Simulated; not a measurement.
# Hg7Y7, a composed functional: a self-consistent calculation at fixed positions

Program: an electronic-structure code (development build), plane waves with its own PAW datasets. The cell is a slab in vacuum. It was generated, and needn't be a real material.

## Input

Lengths are in Å, energies in eV and positions fractional. Keys for the starting density, mixing and convergence are left out.

```yaml
crystal:
  lattice:
    - [3.776539, 0.0, 0.0]
    - [-0.027099, 3.778859, 0.0]
    - [0.0, 0.0, 35.041358]
  atoms:
    - { symbol: Hg, position: [0.014692, 0.019627, 0.080934] }
    - { symbol: Hg, position: [0.946712, 0.001541, 0.188962] }
    - { symbol: Hg, position: [0.971275, 0.017643, 0.295532] }
    - { symbol: Hg, position: [0.997908, 0.981822, 0.405442] }
    - { symbol: Hg, position: [0.001937, 0.939594, 0.518542] }
    - { symbol: Hg, position: [0.996777, 0.964447, 0.617877] }
    - { symbol: Hg, position: [0.994937, 0.996688, 0.726529] }
    - { symbol: "Y", position: [0.513948, 0.499333, 0.025376] }
    - { symbol: "Y", position: [0.44709, 0.478685, 0.132579] }
    - { symbol: "Y", position: [0.495368, 0.482789, 0.242038] }
    - { symbol: "Y", position: [0.496166, 0.46807, 0.349999] }
    - { symbol: "Y", position: [0.466764, 0.515548, 0.450791] }
    - { symbol: "Y", position: [0.504223, 0.481437, 0.564102] }
    - { symbol: "Y", position: [0.525014, 0.475847, 0.670153] }
kpoints:
  mp_grid: { grid: [5, 5, 1], shift: [0.5, 0.5, 0.0] }
magnetization:
  spin_polarized: false
scf:
  occupations: { method: gaussian, width: 0.2491 }
  lower_state_search: "off"
hamiltonian:
  pseudopotentials: { kind: paw }
  xc: { exchange: r2scan, correlation: pbe }
basis:
  ecutwfc: 500
```

## Result

- Free energy: -123801.2715 eV per cell, -8842.9480 eV per atom (its zero depends on the PAW datasets)
- Energy extrapolated to zero smearing: -123801.1207 eV per cell
- Valence electrons: 217
- k-points at the start of the run: 13
- Spin: not polarised

Electrons near each atom are the smooth valence density's integral over a sphere (radii in Å: Hg 1.40, Y 1.40). The spheres may overlap, only waves up to 11 Å⁻¹ are summed, and the values aren't ionic charges.

| Atom | Electrons |
|---|---|
| Hg 1 | 18.68 |
| Hg 2 | 18.66 |
| Hg 3 | 18.67 |
| Hg 4 | 18.73 |
| Hg 5 | 18.66 |
| Hg 6 | 18.68 |
| Hg 7 | 18.52 |
| Y 8 | 8.65 |
| Y 9 | 8.72 |
| Y 10 | 8.71 |
| Y 11 | 8.71 |
| Y 12 | 8.73 |
| Y 13 | 8.76 |
| Y 14 | 8.71 |

Long-wave Fourier components of the smooth valence density, as its integral over the cell times exp(-iG·r), in electrons:

| h k l | d, Å | Re | Im |
|---|---|---|---|
| 0 0 1 | 35.041 | -48.1 | -42.0 |
| 0 0 2 | 17.521 | -5.41 | -46.8 |
| 0 0 3 | 11.681 | 13.3 | -16.4 |
| 0 0 4 | 8.760 | -1.03 | -3.01 |
| 0 0 5 | 7.008 | -7.85 | -2.77 |
| 0 0 6 | 5.840 | -15.8 | -17.4 |
| 0 0 7 | 5.006 | 5.92 | -7.68 |
| 0 0 8 | 4.380 | -4.72 | -7.11 |
| 0 0 9 | 3.893 | -30.8 | 45.2 |
| 0 1 0 | 3.779 | 56.6 | 3.12 |
| 1 0 0 | 3.776 | 57.4 | 4.86 |
| 0 1 1 | 3.757 | -22.1 | -15.8 |
| 0 1 -1 | 3.757 | -10.4 | -3.73 |
| 1 0 1 | 3.755 | -14.9 | -5.57 |

This state isn't known to be the ground state.
